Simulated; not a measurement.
# Se2Nd2F2, PBE0: a self-consistent calculation at fixed positions

Program: an electronic-structure code (development build), plane waves with its own PAW datasets. The cell is a known structure type with other elements put in, at an estimated volume. It was generated, and needn't be a real material.

## Input

Lengths are in Å, energies in eV and positions fractional. Keys for the starting density, mixing and convergence are left out.

```yaml
crystal:
  lattice:
    - [2.213816, 3.834433, 0.0]
    - [-2.213816, 3.834433, 0.0]
    - [0.0, -2.556288, 7.333623]
  atoms:
    - { symbol: Se, position: [0.1218, 0.1218, 0.3654] }
    - { symbol: Se, position: [0.8782, 0.8782, 0.6346] }
    - { symbol: Nd, position: [0.2424, 0.2424, 0.7272], spin: 3.0 }
    - { symbol: Nd, position: [0.7576, 0.7576, 0.2728], spin: -3.0 }
    - { symbol: F, position: [0.3701, 0.3701, 0.1103] }
    - { symbol: F, position: [0.6299, 0.6299, 0.8897] }
kpoints:
  mp_grid: { grid: [3, 3, 1], shift: [0, 0, 0] }
magnetization:
  spin_polarized: true
scf:
  occupations: { method: fermi_dirac, width: 0.049 }
hamiltonian:
  pseudopotentials: { kind: paw }
  xc: pbe0
basis:
  ecutwfc: 420
```

## Result

The hybrid ran on the mesh above. Its free energy and density were then corrected to a 5×5×3 mesh, by adding the change that a PBE run showed between the two meshes.

- Free energy: -27231.8794 eV per cell, -4538.6466 eV per atom (its zero depends on the PAW datasets)
- Valence electrons: 74
- Spin: collinear
- Total spin moment of the cell: about 0.0 μB

Electrons near each atom are the smooth valence density's integral over a sphere (radii in Å: Se 1.40, Nd 1.40, F 0.96). The spheres may overlap, only waves up to 11 Å⁻¹ are summed, and the values aren't ionic charges. The spin moments are the program's own, from other spheres that don't overlap.

| Atom | Electrons | Spin moment, μB |
|---|---|---|
| Se 1 | 15.57 | 0.01 |
| Se 2 | 15.57 | -0.01 |
| Nd 3 | 11.56 | 2.96 |
| Nd 4 | 11.56 | -2.96 |
| F 5 | 6.70 | 0.00 |
| F 6 | 6.70 | 0.00 |

Long-wave Fourier components of the smooth valence density, as the integral over the cell of the density times exp(-iG·r), in electrons:

| h k l | d, Å | Re | Im |
|---|---|---|---|
| 0 0 1 | 7.334 | -12.8 | 0.00 |
| 0 1 0 | 3.777 | 10.5 | 0.00 |
| 1 0 0 | 3.777 | 10.5 | 0.00 |
| 1 1 -1 | 3.777 | 10.5 | 0.00 |
| 0 0 2 | 3.667 | -16.2 | 0.00 |
| 0 1 -1 | 3.621 | -15.6 | 0.00 |
| 1 0 -1 | 3.621 | -15.6 | 0.00 |
| 1 1 0 | 3.621 | -15.6 | 0.00 |
| 0 1 1 | 3.146 | -20.4 | 0.00 |
| 1 0 1 | 3.146 | -20.4 | 0.00 |
| 1 1 -2 | 3.146 | -20.4 | 0.00 |
| 0 1 -2 | 2.891 | -7.14 | 0.00 |
| 1 0 -2 | 2.891 | -7.14 | 0.00 |
| 1 1 1 | 2.891 | -7.14 | 0.00 |

This state isn't known to be the ground state. The atoms' spin moments are those before the correction to the finer mesh. A hybrid can settle in a wrong state on a partly filled d or f shell, so these values are doubtful.
